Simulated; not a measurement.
# Sr2F2Bi2S4, a composed functional: a self-consistent calculation at fixed positions

Program: an electronic-structure code (development build), plane waves with its own PAW datasets. The cell is strained, with displaced atoms. It was generated, and needn't be a real material.

## Input

Lengths are in Å, energies in eV and positions fractional. Keys for the starting density, mixing and convergence are left out.

```yaml
crystal:
  lattice:
    - [4.095818, 0.005989, 0.02345]
    - [0.005989, 4.131075, 0.026548]
    - [0.079417, 0.089908, 13.418303]
  atoms:
    - { symbol: Sr, position: [0.249615, 0.244779, 0.102377] }
    - { symbol: Sr, position: [0.759978, 0.752814, 0.891289] }
    - { symbol: F, position: [0.760216, 0.258282, 0.994157] }
    - { symbol: F, position: [0.247432, 0.764171, 0.996552] }
    - { symbol: Bi, position: [0.242219, 0.254625, 0.630848] }
    - { symbol: Bi, position: [0.747221, 0.747558, 0.372647] }
    - { symbol: S, position: [0.258584, 0.268502, 0.378539] }
    - { symbol: S, position: [0.738487, 0.7384, 0.618694] }
    - { symbol: S, position: [0.25387, 0.254733, 0.813972] }
    - { symbol: S, position: [0.752112, 0.727262, 0.191423] }
kpoints:
  mp_grid: { grid: [3, 3, 1], shift: [0, 0, 0] }
magnetization:
  spin_polarized: false
scf:
  occupations: { method: fermi_dirac, width: 0.0207 }
hamiltonian:
  pseudopotentials: { kind: paw }
  xc: { preset: r2scan0, exx: 0.099 }
basis:
  ecutwfc: 500
```

## Result

The hybrid ran on the mesh above. Its free energy and density were then corrected to a 5×4×2 mesh, by adding the change that an r2SCAN run showed between the two meshes.

- Free energy: -37186.1382 eV per cell, -3718.6138 eV per atom (its zero depends on the PAW datasets)
- Valence electrons: 88
- k-points at the start of the run: 5
- Spin: not polarised

Electrons near each atom are the smooth valence density's integral over a sphere (radii in Å: Sr 1.40, F 0.96, Bi 1.40, S 1.32). The spheres may overlap, only waves up to 11 Å⁻¹ are summed, and the values aren't ionic charges.

| Atom | Electrons |
|---|---|
| Sr 1 | 7.99 |
| Sr 2 | 8.02 |
| F 3 | 6.77 |
| F 4 | 6.77 |
| Bi 5 | 12.63 |
| Bi 6 | 12.65 |
| S 7 | 5.24 |
| S 8 | 5.25 |
| S 9 | 5.40 |
| S 10 | 5.40 |

Long-wave Fourier components of the smooth valence density, as the integral over the cell of the density times exp(-iG·r), in electrons:

| h k l | d, Å | Re | Im |
|---|---|---|---|
| 0 0 1 | 13.417 | 4.98 | 0.77 |
| 0 0 2 | 6.708 | 9.28 | 1.26 |
| 0 0 3 | 4.472 | 21.0 | 0.81 |
| 0 1 0 | 4.131 | -1.35 | -0.02 |
| 1 0 0 | 4.096 | 0.69 | -0.01 |
| 0 1 1 | 3.962 | 9.96 | -0.12 |
| 0 1 -1 | 3.933 | -7.80 | -0.87 |
| 1 0 1 | 3.930 | 9.63 | 0.06 |
| 1 0 -1 | 3.905 | -7.73 | -1.02 |
| 0 1 2 | 3.538 | -16.5 | 0.11 |
| 1 0 2 | 3.514 | -17.0 | -0.36 |
| 0 1 -2 | 3.497 | 17.9 | -0.20 |
| 1 0 -2 | 3.478 | 17.9 | 0.18 |
| 0 0 4 | 3.354 | -20.6 | 1.17 |

This state isn't known to be the ground state.
